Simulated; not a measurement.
# Cl2Sr3O5Ru2, PBE with spin-orbit coupling: a self-consistent calculation at fixed positions

Program: an electronic-structure code (development build), plane waves with its own PAW datasets. The cell is a known structure type with other elements put in, at an estimated volume. It was generated, and needn't be a real material.

## Input

Lengths are in Å, energies in eV and positions fractional. Keys for the starting density, mixing and convergence are left out.

```yaml
crystal:
  lattice:
    - [0.0, 3.97164, 0.0]
    - [3.97164, 0.0, 0.0]
    - [1.98582, 1.98582, -12.186154]
  atoms:
    - { symbol: Cl, position: [0.29297, 0.29297, 0.41406] }
    - { symbol: Cl, position: [0.70703, 0.70703, 0.58594] }
    - { symbol: Sr, position: [0.15625, 0.15625, 0.6875] }
    - { symbol: Sr, position: [0.84375, 0.84375, 0.3125] }
    - { symbol: Sr, position: [0.0, 0.0, 0.0] }
    - { symbol: O, position: [0.5, 0.5, 0.0] }
    - { symbol: O, position: [0.08984, 0.58984, 0.82032] }
    - { symbol: O, position: [0.58984, 0.08984, 0.82032] }
    - { symbol: O, position: [0.91016, 0.41016, 0.17968] }
    - { symbol: O, position: [0.41016, 0.91016, 0.17968] }
    - { symbol: Ru, position: [0.41992, 0.41992, 0.16016] }
    - { symbol: Ru, position: [0.58008, 0.58008, 0.83984] }
kpoints:
  mp_grid: { grid: [5, 5, 2], shift: [0.0, 0.0, 0.5] }
magnetization:
  noncollinear: true
  spin_orbit: true
scf:
  occupations: { method: cold, width: 0.0796 }
hamiltonian:
  pseudopotentials: { kind: paw_fr }
  xc: pbe
basis:
  ecutwfc: 420
```

## Result

- Free energy: -27400.4695 eV per cell, -2283.3725 eV per atom (its zero depends on the PAW datasets)
- Energy extrapolated to zero smearing: -27400.4667 eV per cell
- Valence electrons: 106
- k-points at the start of the run: 15
- Spin: spinor wavefunctions, with every site's spin moment under 0.01 μB

Electrons near each atom are the smooth valence density's integral over a sphere (radii in Å: Cl 1.28, Sr 1.40, O 0.95, Ru 1.40). The spheres may overlap, only waves up to 11 Å⁻¹ are summed, and the values aren't ionic charges.

| Atom | Electrons |
|---|---|
| Cl 1 | 6.25 |
| Cl 2 | 6.25 |
| Sr 3 | 8.08 |
| Sr 4 | 8.08 |
| Sr 5 | 7.98 |
| O 6 | 5.72 |
| O 7 | 5.72 |
| O 8 | 5.72 |
| O 9 | 5.72 |
| O 10 | 5.72 |
| Ru 11 | 15.64 |
| Ru 12 | 15.64 |

Long-wave Fourier components of the smooth valence density, as its integral over the cell times exp(-iG·r), in electrons:

| h k l | d, Å | Re | Im |
|---|---|---|---|
| 0 0 1 | 12.186 | 23.2 | 0.00 |
| 0 0 2 | 6.093 | -18.3 | 0.00 |
| 0 0 3 | 4.062 | -20.3 | 0.00 |
| 0 1 0 | 3.920 | -15.2 | 0.00 |
| 0 1 1 | 3.920 | -15.2 | 0.00 |
| 1 0 0 | 3.920 | -15.2 | 0.00 |
| 1 0 1 | 3.920 | -15.2 | 0.00 |
| 0 1 -1 | 3.568 | -5.36 | 0.00 |
| 1 0 -1 | 3.568 | -5.36 | 0.00 |
| 0 1 2 | 3.568 | -5.36 | 0.00 |
| 1 0 2 | 3.568 | -5.36 | 0.00 |
| 0 1 3 | 3.079 | 10.6 | 0.00 |
| 0 1 -2 | 3.079 | 10.6 | 0.00 |
| 1 0 3 | 3.079 | 10.6 | 0.00 |

This state isn't known to be the ground state.
